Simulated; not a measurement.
# O, PBE: a self-consistent calculation at fixed positions

Program: an electronic-structure code (development build), plane waves with its own PAW datasets. The system is an isolated atom, molecule or cluster in a periodic box.

## Input

Lengths are in Å, energies in eV and positions fractional. Keys for the starting density, mixing and convergence are left out.

```yaml
crystal:
  lattice:
    - [10.255873, 0.0, 0.0]
    - [0.0, 9.443254, 0.0]
    - [0.0, 0.0, 10.599892]
  atoms:
    - { symbol: O, position: [0.306588, 0.507061, 0.970135] }
kpoints:
  mp_grid: { grid: [1, 1, 1], shift: [0.0, 0.0, 0.0] }
magnetization:
  spin_polarized: false
scf:
  occupations: { method: fermi_dirac }
  lower_state_search: "off"
hamiltonian:
  pseudopotentials: { kind: paw }
  xc: pbe
basis:
  ecutwfc: 420
```

## Result

- Free energy: -560.3393 eV per cell, -560.3393 eV per atom (its zero depends on the PAW datasets)
- Energy extrapolated to zero smearing: -560.1483 eV per cell
- Valence electrons: 6
- k-points at the start of the run: 1
- Spin: not polarised

Electrons near each atom are the smooth valence density's integral over a sphere (radii in Å: O 0.95). The spheres may overlap, only waves up to 11 Å⁻¹ are summed, and the values aren't ionic charges.

| Atom | Electrons |
|---|---|
| O 1 | 5.00 |

Long-wave Fourier components of the smooth valence density, as its integral over the cell times exp(-iG·r), in electrons:

| h k l | d, Å | Re | Im |
|---|---|---|---|
| 0 0 1 | 10.600 | 5.71 | 1.08 |
| 1 0 0 | 10.256 | -2.02 | -5.44 |
| 0 1 0 | 9.443 | -5.76 | 0.26 |
| 1 0 1 | 7.371 | -0.94 | -5.54 |
| 1 0 -1 | 7.371 | -2.90 | -4.81 |
| 0 1 1 | 7.051 | -5.53 | -0.80 |
| 0 1 -1 | 7.051 | -5.44 | 1.28 |
| 1 1 0 | 6.947 | 2.17 | 5.14 |
| 1 -1 0 | 6.947 | 1.71 | 5.31 |
| 1 1 1 | 5.810 | 1.14 | 5.29 |
| 1 1 -1 | 5.810 | 3.00 | 4.50 |
| 1 -1 1 | 5.810 | 0.67 | 5.37 |
| 1 -1 -1 | 5.810 | 2.59 | 4.75 |
| 0 0 2 | 5.300 | 4.93 | 1.94 |

This state isn't known to be the ground state.
